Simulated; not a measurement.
# Ce4H4Rh, PBE: a self-consistent calculation at fixed positions

Program: an electronic-structure code (development build), plane waves with its own PAW datasets. The cell is a known structure type with other elements put in, at an estimated volume. It was generated, and needn't be a real material.

## Input

Lengths are in Å, energies in eV and positions fractional. Keys for the starting density, mixing and convergence are left out.

```yaml
crystal:
  lattice:
    - [0.0, 0.0, 5.16036495]
    - [3.97597747, -3.97597747, 2.58018197]
    - [3.97597747, 3.97597747, -2.58018197]
  atoms:
    - { symbol: Ce, position: [0.211, 0.184, 0.606] }
    - { symbol: Ce, position: [0.395, 0.394, 0.184] }
    - { symbol: Ce, position: [0.789, 0.816, 0.394] }
    - { symbol: Ce, position: [0.605, 0.606, 0.816] }
    - { symbol: H, position: [0.292, 0.774, 0.358] }
    - { symbol: H, position: [0.066, 0.642, 0.774] }
    - { symbol: H, position: [0.708, 0.226, 0.642] }
    - { symbol: H, position: [0.934, 0.358, 0.226] }
    - { symbol: Rh, position: [0.0, 0.0, 0.0] }
kpoints:
  mp_grid: { grid: [4, 3, 3], shift: [0.5, 0.5, 0.5] }
magnetization:
  spin_polarized: true
scf:
  occupations: { method: fermi_dirac, width: 0.0253 }
hamiltonian:
  pseudopotentials: { kind: paw }
  xc: pbe
basis:
  ecutwfc: 420
```

## Result

- Free energy: -32769.9090 eV per cell, -3641.1010 eV per atom (its zero depends on the PAW datasets)
- Energy extrapolated to zero smearing: -32769.8923 eV per cell
- Valence electrons: 69
- k-points at the start of the run: 18
- Spin: collinear
- Total spin moment of the cell: about 3.5 μB

Electrons near each atom are the smooth valence density's integral over a sphere (radii in Å: Ce 1.40, H 0.66, Rh 1.40). The spheres may overlap, only waves up to 11 Å⁻¹ are summed, and the values aren't ionic charges. The spin moments are the program's own, from other spheres that don't overlap.

| Atom | Electrons | Spin moment, μB |
|---|---|---|
| Ce 1 | 9.36 | 0.67 |
| Ce 2 | 9.36 | 0.67 |
| Ce 3 | 9.36 | 0.67 |
| Ce 4 | 9.36 | 0.67 |
| H 5 | 0.61 | 0.00 |
| H 6 | 0.61 | 0.00 |
| H 7 | 0.61 | 0.00 |
| H 8 | 0.61 | 0.00 |
| Rh 9 | 15.88 | -0.04 |

Long-wave Fourier components of the smooth valence density, as its integral over the cell times exp(-iG·r), in electrons:

| h k l | d, Å | Re | Im |
|---|---|---|---|
| 0 0 1 | 5.623 | 7.16 | 0.00 |
| 0 1 0 | 5.623 | 7.16 | 0.00 |
| 1 0 -1 | 4.329 | 6.67 | 0.00 |
| 1 1 0 | 4.329 | 6.68 | 0.00 |
| 1 1 -1 | 4.329 | 6.67 | 0.00 |
| 1 0 0 | 4.329 | 6.67 | 0.00 |
| 0 1 1 | 3.976 | 4.36 | 0.00 |
| 0 1 -1 | 3.976 | 4.36 | 0.00 |
| 1 0 -2 | 2.928 | 25.2 | 0.00 |
| 1 1 -2 | 2.928 | 6.30 | 0.00 |
| 1 2 0 | 2.928 | 6.29 | 0.00 |
| 1 2 -1 | 2.928 | 25.2 | 0.00 |
| 1 -1 -1 | 2.928 | 6.29 | 0.00 |
| 1 0 1 | 2.928 | 6.29 | 0.00 |

This state isn't known to be the ground state. An open f shell has many self-consistent states, and a run often ends in a higher one.
